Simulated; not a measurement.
# Hg4Sc2O6, PBE with spin-orbit coupling: a self-consistent calculation at fixed positions

Program: an electronic-structure code (development build), plane waves with its own PAW datasets. The cell is a known structure type with other elements put in, at an estimated volume. It was generated, and needn't be a real material.

## Input

Lengths are in Å, energies in eV and positions fractional. Keys for the starting density, mixing and convergence are left out.

```yaml
crystal:
  lattice:
    - [4.04988, 0.0, 0.0]
    - [0.0, 11.075769, 0.0]
    - [0.0, 0.0, 3.419762]
  atoms:
    - { symbol: Hg, position: [0.75, 0.0711, 0.2456] }
    - { symbol: Hg, position: [0.75, 0.4289, 0.2456] }
    - { symbol: Hg, position: [0.25, 0.9289, 0.7544] }
    - { symbol: Hg, position: [0.25, 0.5711, 0.7544] }
    - { symbol: Sc, position: [0.25, 0.25, 0.753] }
    - { symbol: Sc, position: [0.75, 0.75, 0.247] }
    - { symbol: O, position: [0.25, 0.0698, 0.24] }
    - { symbol: O, position: [0.25, 0.4302, 0.24] }
    - { symbol: O, position: [0.75, 0.9302, 0.76] }
    - { symbol: O, position: [0.75, 0.5698, 0.76] }
    - { symbol: O, position: [0.75, 0.25, 0.5095] }
    - { symbol: O, position: [0.25, 0.75, 0.4905] }
kpoints:
  mp_grid: { grid: [5, 2, 5], shift: [0.0, 0.0, 0.5] }
magnetization:
  noncollinear: true
  spin_orbit: true
scf:
  occupations: { method: gaussian, width: 0.058 }
hamiltonian:
  pseudopotentials: { kind: paw_fr }
  xc: pbe
basis:
  ecutwfc: 420
```

## Result

- Free energy: -63083.3065 eV per cell, -5256.9422 eV per atom (its zero depends on the PAW datasets)
- Energy extrapolated to zero smearing: -63083.3027 eV per cell
- Valence electrons: 138
- k-points at the start of the run: 18
- Spin: spinor wavefunctions, with every site's spin moment under 0.01 μB

Electrons near each atom are the smooth valence density's integral over a sphere (radii in Å: Hg 1.40, Sc 1.40, O 0.95). The spheres may overlap, only waves up to 11 Å⁻¹ are summed, and the values aren't ionic charges.

| Atom | Electrons |
|---|---|
| Hg 1 | 19.03 |
| Hg 2 | 19.03 |
| Hg 3 | 19.03 |
| Hg 4 | 19.03 |
| Sc 5 | 9.46 |
| Sc 6 | 9.46 |
| O 7 | 5.73 |
| O 8 | 5.73 |
| O 9 | 5.73 |
| O 10 | 5.73 |
| O 11 | 5.67 |
| O 12 | 5.67 |

Long-wave Fourier components of the smooth valence density, as its integral over the cell times exp(-iG·r), in electrons:

| h k l | d, Å | Re | Im |
|---|---|---|---|
| 0 2 0 | 5.538 | 28.1 | 0.00 |
| 1 1 0 | 3.804 | 12.1 | 0.00 |
| 1 -1 0 | 3.804 | -12.1 | 0.00 |
| 0 0 1 | 3.420 | -6.67 | 0.00 |
| 0 1 1 | 3.268 | -17.0 | 0.00 |
| 0 1 -1 | 3.268 | 17.0 | 0.00 |
| 0 2 1 | 2.910 | 10.2 | 0.00 |
| 0 2 -1 | 2.910 | 10.2 | 0.00 |
| 0 4 0 | 2.769 | 7.17 | 0.00 |
| 1 3 0 | 2.728 | 31.8 | 0.00 |
| 1 -3 0 | 2.728 | -31.8 | 0.00 |
| 1 0 1 | 2.613 | 38.5 | 0.00 |
| 1 0 -1 | 2.613 | -38.5 | 0.00 |
| 1 1 1 | 2.543 | -7.94 | 0.00 |

A later search on this cell and these settings reached a state 5.0 meV per atom lower, so the state above isn't the ground state.
